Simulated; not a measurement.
# C6Au2Sn4, r2SCAN: a self-consistent calculation at fixed positions

Program: an electronic-structure code (development build), plane waves with its own PAW datasets. The cell is a known structure type with other elements put in, at an estimated volume. It was generated, and needn't be a real material.

## Input

Lengths are in Å, energies in eV and positions fractional. Keys for the starting density, mixing and convergence are left out.

```yaml
crystal:
  lattice:
    - [0.0, 3.915751, 0.0]
    - [6.047868, -1.957875, 0.0]
    - [0.0, 0.0, -8.367218]
  atoms:
    - { symbol: C, position: [0.2085, 0.417, 0.462] }
    - { symbol: C, position: [0.7915, 0.583, 0.962] }
    - { symbol: C, position: [0.2085, 0.417, 0.038] }
    - { symbol: C, position: [0.7915, 0.583, 0.538] }
    - { symbol: Au, position: [0.0167, 0.0334, 0.75] }
    - { symbol: Au, position: [0.9833, 0.9666, 0.25] }
    - { symbol: C, position: [0.2887, 0.5774, 0.75] }
    - { symbol: C, position: [0.7113, 0.4226, 0.25] }
    - { symbol: Sn, position: [0.362, 0.724, 0.5641] }
    - { symbol: Sn, position: [0.638, 0.276, 0.0641] }
    - { symbol: Sn, position: [0.362, 0.724, 0.9359] }
    - { symbol: Sn, position: [0.638, 0.276, 0.4359] }
kpoints:
  mp_grid: { grid: [5, 3, 2], shift: [0.5, 0.5, 0.5] }
magnetization:
  spin_polarized: false
scf:
  occupations: { method: fermi_dirac, width: 0.0108 }
  lower_state_search: "off"
hamiltonian:
  pseudopotentials: { kind: paw }
  xc: r2scan
basis:
  ecutwfc: 500
```

## Result

- Free energy: -51953.7491 eV per cell, -4329.4791 eV per atom (its zero depends on the PAW datasets)
- Energy extrapolated to zero smearing: -51953.7475 eV per cell
- Valence electrons: 118
- k-points at the start of the run: 8
- Spin: not polarised

Electrons near each atom are the smooth valence density's integral over a sphere (radii in Å: C 1.06, Au 1.40, Sn 1.40). The spheres may overlap, only waves up to 11 Å⁻¹ are summed, and the values aren't ionic charges.

| Atom | Electrons |
|---|---|
| C 1 | 3.64 |
| C 2 | 3.64 |
| C 3 | 3.64 |
| C 4 | 3.64 |
| Au 5 | 17.70 |
| Au 6 | 17.70 |
| C 7 | 4.08 |
| C 8 | 4.08 |
| Sn 9 | 13.11 |
| Sn 10 | 13.11 |
| Sn 11 | 13.11 |
| Sn 12 | 13.11 |

Long-wave Fourier components of the smooth valence density, as its integral over the cell times exp(-iG·r), in electrons:

| h k l | d, Å | Re | Im |
|---|---|---|---|
| 0 1 0 | 6.048 | 6.59 | 0.00 |
| 0 1 1 | 4.902 | -15.1 | 0.00 |
| 0 1 -1 | 4.902 | 15.1 | 0.00 |
| 0 0 2 | 4.184 | 3.29 | 0.00 |
| 1 -1 0 | 3.725 | 4.34 | 0.00 |
| 1 0 0 | 3.725 | 4.35 | 0.00 |
| 0 1 2 | 3.441 | -32.9 | 0.00 |
| 0 1 -2 | 3.441 | -32.9 | 0.00 |
| 1 -1 1 | 3.403 | -16.3 | 0.00 |
| 1 -1 -1 | 3.403 | 16.3 | 0.00 |
| 1 0 1 | 3.403 | 16.3 | 0.00 |
| 1 0 -1 | 3.403 | -16.3 | 0.00 |
| 0 2 0 | 3.024 | -1.87 | 0.00 |
| 0 2 1 | 2.844 | 18.4 | 0.00 |

This state isn't known to be the ground state.
